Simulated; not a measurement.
# Zn4Mo4N8, a composed functional: a self-consistent calculation at fixed positions

Program: an electronic-structure code (development build), plane waves with its own PAW datasets. The cell is a slab in vacuum. It was generated, and needn't be a real material.

## Input

Lengths are in Å, energies in eV and positions fractional. Keys for the starting density, mixing and convergence are left out.

```yaml
crystal:
  lattice:
    - [4.944179, 0.0, 0.0]
    - [-0.030161, -10.750759, 0.0]
    - [0.0, 0.0, 18.86767579]
  atoms:
    - { symbol: Zn, position: [0.276176, 0.006252, 0.45050594] }
    - { symbol: Zn, position: [0.73341, 0.987126, 0.54064675] }
    - { symbol: Zn, position: [0.228706, 0.507702, 0.45555632] }
    - { symbol: Zn, position: [0.763503, 0.497947, 0.54308959] }
    - { symbol: Mo, position: [0.569597, 0.761417, 0.45856309] }
    - { symbol: Mo, position: [0.069456, 0.742469, 0.54949406] }
    - { symbol: Mo, position: [0.890599, 0.26029, 0.45405834] }
    - { symbol: Mo, position: [0.416654, 0.258831, 0.53926604] }
    - { symbol: "N", position: [0.571015, 0.14935, 0.45642467] }
    - { symbol: "N", position: [0.069887, 0.12847, 0.54502258] }
    - { symbol: "N", position: [0.929116, 0.629769, 0.45270259] }
    - { symbol: "N", position: [0.423369, 0.62466, 0.543315] }
    - { symbol: "N", position: [0.58216, 0.373894, 0.45502317] }
    - { symbol: "N", position: [0.033769, 0.339859, 0.53414663] }
    - { symbol: "N", position: [0.93745, 0.869207, 0.4588908] }
    - { symbol: "N", position: [0.406966, 0.860378, 0.5395006] }
kpoints:
  mp_grid: { grid: [4, 2, 1], shift: [0.5, 0.5, 0.0] }
magnetization:
  spin_polarized: false
scf:
  occupations: { method: fermi_dirac }
  lower_state_search: "off"
hamiltonian:
  pseudopotentials: { kind: paw }
  xc: { exchange: r2scan, correlation: pbesol }
efield:
  axis: 3
  dipole_correction: true
  amplitude: -0.129
basis:
  ecutwfc: 500
```

## Result

- Free energy: -36291.8499 eV per cell, -2268.2406 eV per atom (its zero depends on the PAW datasets)
- Energy extrapolated to zero smearing: -36291.7183 eV per cell
- Valence electrons: 144
- k-points at the start of the run: 4
- Spin: not polarised

Electrons near each atom are the smooth valence density's integral over a sphere (radii in Å: Zn 1.40, Mo 1.40, N 1.02). The spheres may overlap, only waves up to 11 Å⁻¹ are summed, and the values aren't ionic charges.

| Atom | Electrons |
|---|---|
| Zn 1 | 11.07 |
| Zn 2 | 11.11 |
| Zn 3 | 11.21 |
| Zn 4 | 11.16 |
| Mo 5 | 12.50 |
| Mo 6 | 12.45 |
| Mo 7 | 13.12 |
| Mo 8 | 12.59 |
| N 9 | 4.83 |
| N 10 | 4.58 |
| N 11 | 4.65 |
| N 12 | 4.66 |
| N 13 | 4.82 |
| N 14 | 4.91 |
| N 15 | 4.66 |
| N 16 | 4.79 |

Long-wave Fourier components of the smooth valence density, as the integral over the cell of the density times exp(-iG·r), in electrons:

| h k l | d, Å | Re | Im |
|---|---|---|---|
| 0 0 1 | 18.868 | -137 | -1.02 |
| 0 1 0 | 10.751 | -1.44 | 0.17 |
| 0 0 2 | 9.434 | 116 | 1.80 |
| 0 1 1 | 9.341 | 0.04 | -0.34 |
| 0 1 -1 | 9.341 | 2.75 | 0.31 |
| 0 1 2 | 7.091 | 1.06 | 0.17 |
| 0 1 -2 | 7.091 | -3.61 | -0.96 |
| 0 0 3 | 6.289 | -87.0 | -2.14 |
| 0 1 3 | 5.429 | -1.61 | 0.28 |
| 0 1 -3 | 5.429 | 3.81 | 1.57 |
| 0 2 0 | 5.375 | -7.78 | 2.97 |
| 0 2 1 | 5.170 | 7.56 | -3.88 |
| 0 2 -1 | 5.170 | 6.93 | -2.12 |
| 1 0 0 | 4.944 | -0.55 | 2.02 |

This state isn't known to be the ground state.
